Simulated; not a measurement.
# SmSi2Os2, r2SCANh: a self-consistent calculation at fixed positions

Program: an electronic-structure code (development build), plane waves with its own PAW datasets. The cell is a known structure type with other elements put in, at an estimated volume. It was generated, and needn't be a real material.

## Input

Lengths are in Å, energies in eV and positions fractional. Keys for the starting density, mixing and convergence are left out.

```yaml
crystal:
  lattice:
    - [0.0, 4.208007, 0.0]
    - [4.208007, 0.0, 0.0]
    - [2.104004, 2.104004, -4.908542]
  atoms:
    - { symbol: Sm, position: [0.0, 0.0, 0.0] }
    - { symbol: Si, position: [0.375, 0.375, 0.25] }
    - { symbol: Si, position: [0.625, 0.625, 0.75] }
    - { symbol: Os, position: [0.75, 0.25, 0.5] }
    - { symbol: Os, position: [0.25, 0.75, 0.5] }
kpoints:
  mp_grid: { grid: [3, 3, 2], shift: [0, 0, 0] }
magnetization:
  spin_polarized: false
scf:
  occupations: { method: fermi_dirac, width: 0.0112 }
hamiltonian:
  pseudopotentials: { kind: paw }
  xc: r2scanh
basis:
  ecutwfc: 500
```

## Result

The hybrid ran on the mesh above. Its free energy and density were then corrected to a 5×5×4 mesh, by adding the change that an r2SCAN run showed between the two meshes.

- Free energy: -32325.3077 eV per cell, -6465.0615 eV per atom (its zero depends on the PAW datasets)
- Valence electrons: 56
- Spin: not polarised

Electrons near each atom are the smooth valence density's integral over a sphere (radii in Å: Sm 1.40, Si 1.40, Os 1.40). The spheres may overlap, only waves up to 11 Å⁻¹ are summed, and the values aren't ionic charges.

| Atom | Electrons |
|---|---|
| Sm 1 | 13.71 |
| Si 2 | 3.97 |
| Si 3 | 3.97 |
| Os 4 | 15.06 |
| Os 5 | 15.06 |

Long-wave Fourier components of the smooth valence density, as its integral over the cell times exp(-iG·r), in electrons:

| h k l | d, Å | Re | Im |
|---|---|---|---|
| 0 0 1 | 4.909 | -13.5 | 0.00 |
| 0 1 0 | 3.868 | 8.06 | 0.00 |
| 0 1 1 | 3.868 | 8.06 | 0.00 |
| 1 0 0 | 3.868 | 8.07 | 0.00 |
| 1 0 1 | 3.868 | 8.07 | 0.00 |
| 1 1 1 | 2.975 | -7.37 | 0.00 |
| 1 -1 0 | 2.975 | -7.37 | 0.00 |
| 0 1 2 | 2.583 | 8.29 | 0.00 |
| 0 1 -1 | 2.583 | 8.30 | 0.00 |
| 1 0 2 | 2.583 | 8.28 | 0.00 |
| 1 0 -1 | 2.583 | 8.28 | 0.00 |
| 1 1 0 | 2.545 | 22.2 | 0.00 |
| 1 1 2 | 2.545 | 22.2 | 0.00 |
| 1 -1 1 | 2.545 | 22.2 | 0.00 |

This state isn't known to be the ground state.
